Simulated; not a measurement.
# S4Br4Sb4, LDA: a self-consistent calculation at fixed positions

Program: an electronic-structure code (development build), plane waves with its own PAW datasets. The cell is strained, with displaced atoms. It was generated, and needn't be a real material.

## Input

Lengths are in Å, energies in eV and positions fractional. Keys for the starting density, mixing and convergence are left out.

```yaml
crystal:
  lattice:
    - [8.30146, 0.000404, -0.000468]
    - [0.000478, 9.811887, -0.001952]
    - [-0.000225, -0.000795, 3.997557]
  atoms:
    - { symbol: S, position: [0.832686, 0.101602, 0.282497] }
    - { symbol: S, position: [0.18145, 0.938672, 0.754777] }
    - { symbol: S, position: [0.331173, 0.412249, 0.235808] }
    - { symbol: S, position: [0.685076, 0.594048, 0.726006] }
    - { symbol: Br, position: [0.501344, 0.839215, 0.211047] }
    - { symbol: Br, position: [0.484066, 0.176186, 0.722839] }
    - { symbol: Br, position: [0.02571, 0.643826, 0.288597] }
    - { symbol: Br, position: [0.992782, 0.346003, 0.731173] }
    - { symbol: Sb, position: [0.106626, 0.134278, 0.290488] }
    - { symbol: Sb, position: [0.861623, 0.843414, 0.778479] }
    - { symbol: Sb, position: [0.632592, 0.325699, 0.279454] }
    - { symbol: Sb, position: [0.383722, 0.666175, 0.768024] }
kpoints:
  mp_grid: { grid: [2, 2, 5], shift: [0.0, 0.5, 0.0] }
magnetization:
  spin_polarized: false
scf:
  occupations: { method: fermi_dirac, width: 0.0369 }
  lower_state_search: "off"
hamiltonian:
  pseudopotentials: { kind: paw }
  xc: lda
basis:
  ecutwfc: 420
```

## Result

- Free energy: -39598.0963 eV per cell, -3299.8414 eV per atom (its zero depends on the PAW datasets)
- Energy extrapolated to zero smearing: -39598.0962 eV per cell
- Valence electrons: 112
- k-points at the start of the run: 10
- Spin: not polarised

Electrons near each atom are the smooth valence density's integral over a sphere (radii in Å: S 1.32, Br 1.40, Sb 1.40). The spheres may overlap, only waves up to 11 Å⁻¹ are summed, and the values aren't ionic charges.

| Atom | Electrons |
|---|---|
| S 1 | 5.30 |
| S 2 | 5.10 |
| S 3 | 5.05 |
| S 4 | 5.10 |
| Br 5 | 6.04 |
| Br 6 | 6.03 |
| Br 7 | 5.91 |
| Br 8 | 5.97 |
| Sb 9 | 12.98 |
| Sb 10 | 12.68 |
| Sb 11 | 12.83 |
| Sb 12 | 12.81 |

Long-wave Fourier components of the smooth valence density, as its integral over the cell times exp(-iG·r), in electrons:

| h k l | d, Å | Re | Im |
|---|---|---|---|
| 0 1 0 | 9.812 | 2.43 | -0.76 |
| 1 0 0 | 8.302 | 0.33 | 1.63 |
| 1 1 0 | 6.338 | 16.9 | -2.38 |
| 1 -1 0 | 6.337 | 13.9 | 1.28 |
| 0 2 0 | 4.906 | -18.4 | -2.49 |
| 1 2 0 | 4.224 | -9.50 | -7.40 |
| 1 -2 0 | 4.223 | 23.0 | -2.38 |
| 2 0 0 | 4.151 | 8.67 | 0.78 |
| 0 0 1 | 3.998 | -3.62 | 0.46 |
| 2 1 0 | 3.823 | -26.2 | -3.09 |
| 2 -1 0 | 3.823 | 25.7 | 0.83 |
| 0 1 -1 | 3.703 | 27.9 | 8.16 |
| 0 1 1 | 3.702 | -27.2 | 6.02 |
| 1 0 -1 | 3.602 | -2.27 | 1.46 |

This state isn't known to be the ground state.
